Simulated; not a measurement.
# Ge2Pb2Y2, PBE: a self-consistent calculation at fixed positions

Program: an electronic-structure code (development build), plane waves with its own PAW datasets. The cell is a known structure type with other elements put in, then strained and with its atoms displaced. It was generated, and needn't be a real material.

## Input

Lengths are in Å, energies in eV and positions fractional. Keys for the starting density, mixing and convergence are left out.

```yaml
crystal:
  lattice:
    - [2.388937, 3.896805, -0.092341]
    - [-2.159706, 3.764459, -0.123279]
    - [0.051273, -0.206311, 7.563148]
  atoms:
    - { symbol: Ge, position: [0.335605, 0.301314, 0.808245] }
    - { symbol: Ge, position: [0.657342, 0.681149, 0.322191] }
    - { symbol: Pb, position: [0.342236, 0.36784, 0.237733] }
    - { symbol: Pb, position: [0.697017, 0.654419, 0.772572] }
    - { symbol: "Y", position: [0.975842, 0.070994, 0.007823] }
    - { symbol: "Y", position: [0.983469, 0.018357, 0.53993] }
kpoints:
  mp_grid: { grid: [5, 5, 3], shift: [0.5, 0.5, 0.5] }
magnetization:
  spin_polarized: false
scf:
  occupations: { method: fermi_dirac }
  lower_state_search: "off"
hamiltonian:
  pseudopotentials: { kind: paw }
  xc: pbe
basis:
  ecutwfc: 420
```

## Result

- Free energy: -40099.2250 eV per cell, -6683.2042 eV per atom (its zero depends on the PAW datasets)
- Energy extrapolated to zero smearing: -40099.1754 eV per cell
- Valence electrons: 78
- k-points at the start of the run: 38
- Spin: not polarised

Electrons near each atom are the smooth valence density's integral over a sphere (radii in Å: Ge 1.40, Pb 1.40, Y 1.40). The spheres may overlap, only waves up to 11 Å⁻¹ are summed, and the values aren't ionic charges.

| Atom | Electrons |
|---|---|
| Ge 1 | 13.27 |
| Ge 2 | 13.12 |
| Pb 3 | 12.35 |
| Pb 4 | 12.47 |
| Y 5 | 9.05 |
| Y 6 | 8.96 |

Long-wave Fourier components of the smooth valence density, as its integral over the cell times exp(-iG·r), in electrons:

| h k l | d, Å | Re | Im |
|---|---|---|---|
| 0 0 1 | 7.554 | 1.97 | 2.30 |
| 1 0 0 | 4.011 | -6.43 | 2.59 |
| 1 1 0 | 3.821 | -7.74 | -1.51 |
| 0 1 0 | 3.806 | -6.96 | -3.35 |
| 0 0 2 | 3.777 | -20.4 | 13.2 |
| 1 0 -1 | 3.565 | -0.79 | -9.56 |
| 1 0 1 | 3.520 | 0.86 | -2.80 |
| 1 1 -1 | 3.489 | -0.70 | 7.77 |
| 0 1 -1 | 3.457 | -5.30 | -12.2 |
| 0 1 1 | 3.344 | 3.94 | -6.02 |
| 1 1 1 | 3.335 | -1.48 | 1.56 |
| 1 0 -2 | 2.771 | 24.4 | 11.7 |
| 1 1 -2 | 2.765 | 17.8 | 8.36 |
| 0 1 -2 | 2.738 | 24.4 | 6.39 |

This state isn't known to be the ground state.
